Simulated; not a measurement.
# RbCd4As3, PBE: a self-consistent calculation at fixed positions

Program: an electronic-structure code (development build), plane waves with its own PAW datasets. The cell is strained, with displaced atoms. It was generated, and needn't be a real material.

## Input

Lengths are in Å, energies in eV and positions fractional. Keys for the starting density, mixing and convergence are left out.

```yaml
crystal:
  lattice:
    - [4.577593, -0.003005, -0.016378]
    - [-2.291399, 3.922991, -0.032643]
    - [-2.334734, 1.178917, 12.449472]
  atoms:
    - { symbol: Rb, position: [0.505927, 0.535446, 0.489463] }
    - { symbol: Cd, position: [0.107032, 0.896434, 0.27527] }
    - { symbol: Cd, position: [0.860767, 0.040761, 0.745065] }
    - { symbol: Cd, position: [0.262803, 0.682437, 0.908548] }
    - { symbol: Cd, position: [0.727648, 0.341915, 0.089932] }
    - { symbol: As, position: [0.207422, 0.691849, 0.697444] }
    - { symbol: As, position: [0.745903, 0.204358, 0.300428] }
    - { symbol: As, position: [0.101036, 0.001809, 0.010925] }
kpoints:
  mp_grid: { grid: [5, 5, 2], shift: [0.0, 0.5, 0.5] }
magnetization:
  spin_polarized: false
scf:
  occupations: { method: fermi_dirac }
  lower_state_search: "off"
hamiltonian:
  pseudopotentials: { kind: paw }
  xc: pbe
basis:
  ecutwfc: 420
```

## Result

- Free energy: -50855.0565 eV per cell, -6356.8821 eV per atom (its zero depends on the PAW datasets)
- Energy extrapolated to zero smearing: -50855.0548 eV per cell
- Valence electrons: 134
- k-points at the start of the run: 25
- Spin: not polarised

Electrons near each atom are the smooth valence density's integral over a sphere (radii in Å: Rb 1.40, Cd 1.40, As 1.40). The spheres may overlap, only waves up to 11 Å⁻¹ are summed, and the values aren't ionic charges.

| Atom | Electrons |
|---|---|
| Rb 1 | 7.46 |
| Cd 2 | 18.78 |
| Cd 3 | 18.74 |
| Cd 4 | 18.74 |
| Cd 5 | 18.76 |
| As 6 | 14.07 |
| As 7 | 14.13 |
| As 8 | 14.08 |

Long-wave Fourier components of the smooth valence density, as its integral over the cell times exp(-iG·r), in electrons:

| h k l | d, Å | Re | Im |
|---|---|---|---|
| 0 0 1 | 12.453 | 25.9 | -1.22 |
| 0 0 2 | 6.226 | -21.2 | 3.44 |
| 0 0 3 | 4.151 | 30.5 | -5.00 |
| 1 -1 -1 | 3.932 | 26.4 | -10.1 |
| 1 0 0 | 3.922 | 25.5 | -4.19 |
| 0 1 0 | 3.908 | 18.0 | 7.40 |
| 1 0 -1 | 3.878 | -7.75 | -7.34 |
| 1 -1 0 | 3.873 | -22.9 | -5.37 |
| 0 1 1 | 3.821 | -19.8 | -5.47 |
| 0 1 -1 | 3.642 | 23.8 | 1.80 |
| 1 -1 -2 | 3.637 | 24.0 | -8.63 |
| 1 0 1 | 3.617 | 24.3 | -4.43 |
| 1 0 -2 | 3.517 | -36.1 | -9.19 |
| 1 -1 1 | 3.502 | -45.1 | -8.52 |

This state isn't known to be the ground state.
